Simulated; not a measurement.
# Bi2Ag2Cs4, a composed functional: a self-consistent calculation at fixed positions

Program: an electronic-structure code (development build), plane waves with its own PAW datasets. The cell is a known structure type with other elements put in, at an estimated volume, with no exact symmetry. It was generated, and needn't be a real material.

## Input

Lengths are in Å, energies in eV and positions fractional. Keys for the starting density, mixing and convergence are left out.

```yaml
crystal:
  lattice:
    - [5.67212101, 4.61336665, 0.07736393]
    - [5.52665942, -4.4300649, 0.05685515]
    - [-0.08045532, -0.01549157, -6.45299991]
  atoms:
    - { symbol: Bi, position: [0.243286, 0.752564, 0.738664] }
    - { symbol: Bi, position: [0.766367, 0.218151, 0.252841] }
    - { symbol: Ag, position: [0.502921, 0.484157, 0.983999] }
    - { symbol: Ag, position: [0.510384, 0.491451, 0.511893] }
    - { symbol: Cs, position: [0.693004, 0.977869, 0.747048] }
    - { symbol: Cs, position: [0.312582, 0.00219, 0.240202] }
    - { symbol: Cs, position: [0.980159, 0.668465, 0.257365] }
    - { symbol: Cs, position: [0.009819, 0.33141, 0.765385] }
kpoints:
  mp_grid: { grid: [3, 3, 3], shift: [0.0, 0.5, 0.5] }
magnetization:
  spin_polarized: false
scf:
  occupations: { method: fermi_dirac }
  lower_state_search: "off"
hamiltonian:
  pseudopotentials: { kind: paw }
  xc: { exchange: { pbe: 0.74, b88: 0.26 }, correlation: pbe }
basis:
  ecutwfc: 420
```

## Result

- Free energy: -62716.2620 eV per cell, -7839.5328 eV per atom (its zero depends on the PAW datasets)
- Energy extrapolated to zero smearing: -62716.2611 eV per cell
- Valence electrons: 104
- k-points at the start of the run: 14
- Spin: not polarised

Electrons near each atom are the smooth valence density's integral over a sphere (radii in Å: Bi 1.40, Ag 1.40, Cs 1.40). The spheres may overlap, only waves up to 11 Å⁻¹ are summed, and the values aren't ionic charges.

| Atom | Electrons |
|---|---|
| Bi 1 | 12.95 |
| Bi 2 | 12.93 |
| Ag 3 | 17.96 |
| Ag 4 | 17.98 |
| Cs 5 | 6.70 |
| Cs 6 | 6.70 |
| Cs 7 | 6.70 |
| Cs 8 | 6.70 |

Long-wave Fourier components of the smooth valence density, as its integral over the cell times exp(-iG·r), in electrons:

| h k l | d, Å | Re | Im |
|---|---|---|---|
| 1 0 0 | 7.146 | -24.2 | 1.96 |
| 0 1 0 | 6.924 | -24.9 | -1.56 |
| 0 0 1 | 6.452 | -0.56 | 2.96 |
| 1 1 0 | 5.596 | 45.7 | 2.21 |
| 1 0 -1 | 4.834 | -13.5 | 2.71 |
| 0 1 -1 | 4.748 | 13.9 | 2.88 |
| 1 0 1 | 4.745 | 13.7 | -3.91 |
| 0 1 1 | 4.692 | -13.5 | -6.93 |
| 1 -1 0 | 4.520 | 1.73 | -0.90 |
| 1 1 -1 | 4.279 | -1.10 | -2.15 |
| 1 1 1 | 4.177 | -1.35 | 2.97 |
| 1 -1 -1 | 3.709 | 12.7 | -2.27 |
| 1 -1 1 | 3.695 | -11.3 | 2.74 |
| 2 0 0 | 3.573 | 11.6 | -0.54 |

This state isn't known to be the ground state.
